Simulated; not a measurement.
# Cs2Cl6Re, r2SCAN: a self-consistent calculation at fixed positions

Program: an electronic-structure code (development build), plane waves with its own PAW datasets. The cell is strained, with displaced atoms. It was generated, and needn't be a real material.

## Input

Lengths are in Å, energies in eV and positions fractional. Keys for the starting density, mixing and convergence are left out.

```yaml
crystal:
  lattice:
    - [-0.054886, 5.268817, 5.037701]
    - [5.313272, -0.171604, 5.154418]
    - [5.097891, 5.170153, 0.043777]
  atoms:
    - { symbol: Cs, position: [0.25979, 0.241784, 0.253553] }
    - { symbol: Cs, position: [0.740839, 0.766676, 0.743319] }
    - { symbol: Cl, position: [0.775392, 0.240461, 0.222033] }
    - { symbol: Cl, position: [0.222111, 0.760312, 0.230107] }
    - { symbol: Cl, position: [0.2297, 0.763698, 0.779625] }
    - { symbol: Cl, position: [0.789981, 0.233826, 0.767368] }
    - { symbol: Cl, position: [0.23828, 0.231901, 0.768508] }
    - { symbol: Cl, position: [0.77893, 0.77719, 0.215911] }
    - { symbol: Re, position: [0.997254, 0.01278, 0.996183] }
kpoints:
  mp_grid: { grid: [3, 3, 3], shift: [0.0, 0.0, 0.5] }
magnetization:
  spin_polarized: false
scf:
  occupations: { method: fermi_dirac }
  lower_state_search: "off"
hamiltonian:
  pseudopotentials: { kind: paw }
  xc: r2scan
basis:
  ecutwfc: 500
```

## Result

- Free energy: -28767.1511 eV per cell, -3196.3501 eV per atom (its zero depends on the PAW datasets)
- Energy extrapolated to zero smearing: -28766.9658 eV per cell
- Valence electrons: 75
- k-points at the start of the run: 14
- Spin: not polarised

Electrons near each atom are the smooth valence density's integral over a sphere (radii in Å: Cs 1.40, Cl 1.28, Re 1.40). The spheres may overlap, only waves up to 11 Å⁻¹ are summed, and the values aren't ionic charges.

| Atom | Electrons |
|---|---|
| Cs 1 | 6.68 |
| Cs 2 | 6.68 |
| Cl 3 | 6.25 |
| Cl 4 | 6.24 |
| Cl 5 | 6.23 |
| Cl 6 | 6.28 |
| Cl 7 | 6.27 |
| Cl 8 | 6.28 |
| Re 9 | 13.59 |

Long-wave Fourier components of the smooth valence density, as the integral over the cell of the density times exp(-iG·r), in electrons:

| h k l | d, Å | Re | Im |
|---|---|---|---|
| 0 1 0 | 6.197 | 17.2 | -1.01 |
| 1 0 0 | 6.012 | 17.4 | -0.06 |
| 1 1 1 | 5.939 | 18.1 | -0.62 |
| 0 0 1 | 5.869 | 17.4 | 0.38 |
| 1 0 1 | 5.300 | 11.8 | 0.43 |
| 0 1 1 | 5.226 | 11.4 | 0.25 |
| 1 1 0 | 5.072 | 11.5 | -0.06 |
| 1 -1 0 | 3.820 | 9.96 | 1.50 |
| 1 2 1 | 3.697 | 9.43 | -0.53 |
| 0 1 -1 | 3.688 | 9.63 | -0.83 |
| 2 1 1 | 3.641 | 10.2 | 0.33 |
| 1 1 2 | 3.630 | 9.88 | 0.28 |
| 1 0 -1 | 3.585 | 9.69 | 0.40 |
| 1 -1 1 | 3.246 | 6.06 | 1.23 |

This state isn't known to be the ground state.
